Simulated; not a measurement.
# BaAgGe3, r2SCAN: a self-consistent calculation at fixed positions

Program: an electronic-structure code (development build), plane waves with its own PAW datasets. The cell is a known structure type with other elements put in, then strained and with its atoms displaced. It was generated, and needn't be a real material.

## Input

Lengths are in Å, energies in eV and positions fractional. Keys for the starting density, mixing and convergence are left out.

```yaml
crystal:
  lattice:
    - [0.108127, 4.60294, -0.037729]
    - [4.767883, 0.108127, 0.058208]
    - [2.372738, 2.397838, -5.182192]
  atoms:
    - { symbol: Ba, position: [0.983551, 0.037975, 0.987004] }
    - { symbol: Ag, position: [0.665763, 0.651595, 0.712681] }
    - { symbol: Ge, position: [0.405028, 0.396463, 0.194037] }
    - { symbol: Ge, position: [0.759341, 0.259966, 0.494738] }
    - { symbol: Ge, position: [0.245096, 0.765946, 0.490947] }
kpoints:
  mp_grid: { grid: [4, 4, 4], shift: [0.5, 0.5, 0.0] }
magnetization:
  spin_polarized: false
scf:
  occupations: { method: fermi_dirac }
  lower_state_search: "off"
hamiltonian:
  pseudopotentials: { kind: paw }
  xc: r2scan
basis:
  ecutwfc: 500
```

## Result

- Free energy: -26478.4753 eV per cell, -5295.6951 eV per atom (its zero depends on the PAW datasets)
- Energy extrapolated to zero smearing: -26478.4506 eV per cell
- Valence electrons: 71
- k-points at the start of the run: 32
- Spin: not polarised

Electrons near each atom are the smooth valence density's integral over a sphere (radii in Å: Ba 1.40, Ag 1.40, Ge 1.40). The spheres may overlap, only waves up to 11 Å⁻¹ are summed, and the values aren't ionic charges.

| Atom | Electrons |
|---|---|
| Ba 1 | 7.37 |
| Ag 2 | 18.36 |
| Ge 3 | 12.87 |
| Ge 4 | 12.84 |
| Ge 5 | 12.88 |

Long-wave Fourier components of the smooth valence density, as its integral over the cell times exp(-iG·r), in electrons:

| h k l | d, Å | Re | Im |
|---|---|---|---|
| 0 0 1 | 5.191 | -17.2 | 3.99 |
| 0 1 0 | 4.371 | -12.2 | 4.26 |
| 0 1 1 | 4.288 | -14.4 | -6.31 |
| 1 0 1 | 4.232 | -16.2 | -2.94 |
| 1 0 0 | 4.178 | -10.6 | 7.32 |
| 1 1 1 | 3.388 | 7.22 | -1.46 |
| 1 -1 0 | 3.234 | 6.73 | -1.80 |
| 1 1 0 | 2.844 | 19.7 | -4.35 |
| 0 1 -1 | 2.834 | 16.3 | -5.28 |
| 1 1 2 | 2.830 | 24.6 | 3.36 |
| 1 0 2 | 2.788 | 16.6 | 3.33 |
| 1 -1 1 | 2.782 | 22.0 | 6.21 |
| 0 1 2 | 2.766 | 15.2 | 3.26 |
| 1 0 -1 | 2.743 | 15.7 | -5.40 |

This state isn't known to be the ground state.
